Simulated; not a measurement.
# Ba2WNiO6, PBE +U: a self-consistent calculation at fixed positions

Program: an electronic-structure code (development build), plane waves with its own PAW datasets. The cell matches entry 1541639 of the Crystallography Open Database, at 1.044 times its volume per atom.

## Input

Lengths are in Å, energies in eV and positions fractional. Keys for the starting density, mixing and convergence are left out.

```yaml
crystal:
  lattice:
    - [0.0, 4.08992474, 4.08992474]
    - [4.08992474, 0.0, 4.08992474]
    - [4.08992474, 4.08992474, 0.0]
  atoms:
    - { symbol: Ba, position: [0.25, 0.25, 0.25] }
    - { symbol: Ba, position: [0.75, 0.75, 0.75] }
    - { symbol: W, position: [0.0, 0.0, 0.0] }
    - { symbol: Ni, position: [0.5, 0.5, 0.5] }
    - { symbol: O, position: [0.753, 0.247, 0.247] }
    - { symbol: O, position: [0.247, 0.753, 0.247] }
    - { symbol: O, position: [0.247, 0.753, 0.753] }
    - { symbol: O, position: [0.753, 0.247, 0.753] }
    - { symbol: O, position: [0.247, 0.247, 0.753] }
    - { symbol: O, position: [0.753, 0.753, 0.247] }
kpoints:
  mp_grid: { grid: [4, 4, 4], shift: [0.0, 0.0, 0.0] }
magnetization:
  spin_polarized: true
scf:
  occupations: { method: cold, width: 0.0767 }
hamiltonian:
  pseudopotentials: { kind: paw }
  xc: pbe
  hubbard:
    projectors: all-electron-ortho-atomic
    sites:
      - { species: Ni, l: d, u: 7.55, j: 0.41 }
      - { species: W, l: d, u: 3.33, j: 0.72 }
basis:
  ecutwfc: 420
```

## Result

- Free energy: -31531.7486 eV per cell, -3153.1749 eV per atom (its zero depends on the PAW datasets)
- Energy extrapolated to zero smearing: -31531.7486 eV per cell
- Valence electrons: 88
- k-points at the start of the run: 8
- Spin: collinear
- Total spin moment of the cell: about 2.0 μB

Electrons near each atom are the smooth valence density's integral over a sphere (radii in Å: Ba 1.40, W 1.40, Ni 1.38, O 0.95). The spheres may overlap, only waves up to 11 Å⁻¹ are summed, and the values aren't ionic charges. The spin moments are the program's own, from other spheres that don't overlap.

| Atom | Electrons | Spin moment, μB |
|---|---|---|
| Ba 1 | 7.39 | 0.00 |
| Ba 2 | 7.39 | 0.00 |
| W 3 | 12.70 | 0.03 |
| Ni 4 | 17.54 | 1.75 |
| O 5 | 5.68 | 0.02 |
| O 6 | 5.68 | 0.02 |
| O 7 | 5.68 | 0.02 |
| O 8 | 5.68 | 0.02 |
| O 9 | 5.68 | 0.02 |
| O 10 | 5.68 | 0.02 |

Long-wave Fourier components of the smooth valence density, as its integral over the cell times exp(-iG·r), in electrons:

| h k l | d, Å | Re | Im |
|---|---|---|---|
| 0 0 1 | 4.723 | -4.85 | 0.00 |
| 0 1 0 | 4.723 | -4.85 | 0.00 |
| 1 0 0 | 4.723 | -4.85 | 0.00 |
| 1 1 1 | 4.723 | -4.85 | 0.00 |
| 0 1 1 | 4.090 | 24.0 | 0.00 |
| 1 0 1 | 4.090 | 24.0 | 0.00 |
| 1 1 0 | 4.090 | 24.0 | 0.00 |
| 0 1 -1 | 2.892 | 17.5 | 0.00 |
| 1 0 -1 | 2.892 | 17.5 | 0.00 |
| 1 1 2 | 2.892 | 17.5 | 0.00 |
| 1 -1 0 | 2.892 | 17.5 | 0.00 |
| 1 2 1 | 2.892 | 17.5 | 0.00 |
| 2 1 1 | 2.892 | 17.5 | 0.00 |
| 0 1 2 | 2.466 | -6.73 | 0.00 |

This state isn't known to be the ground state.
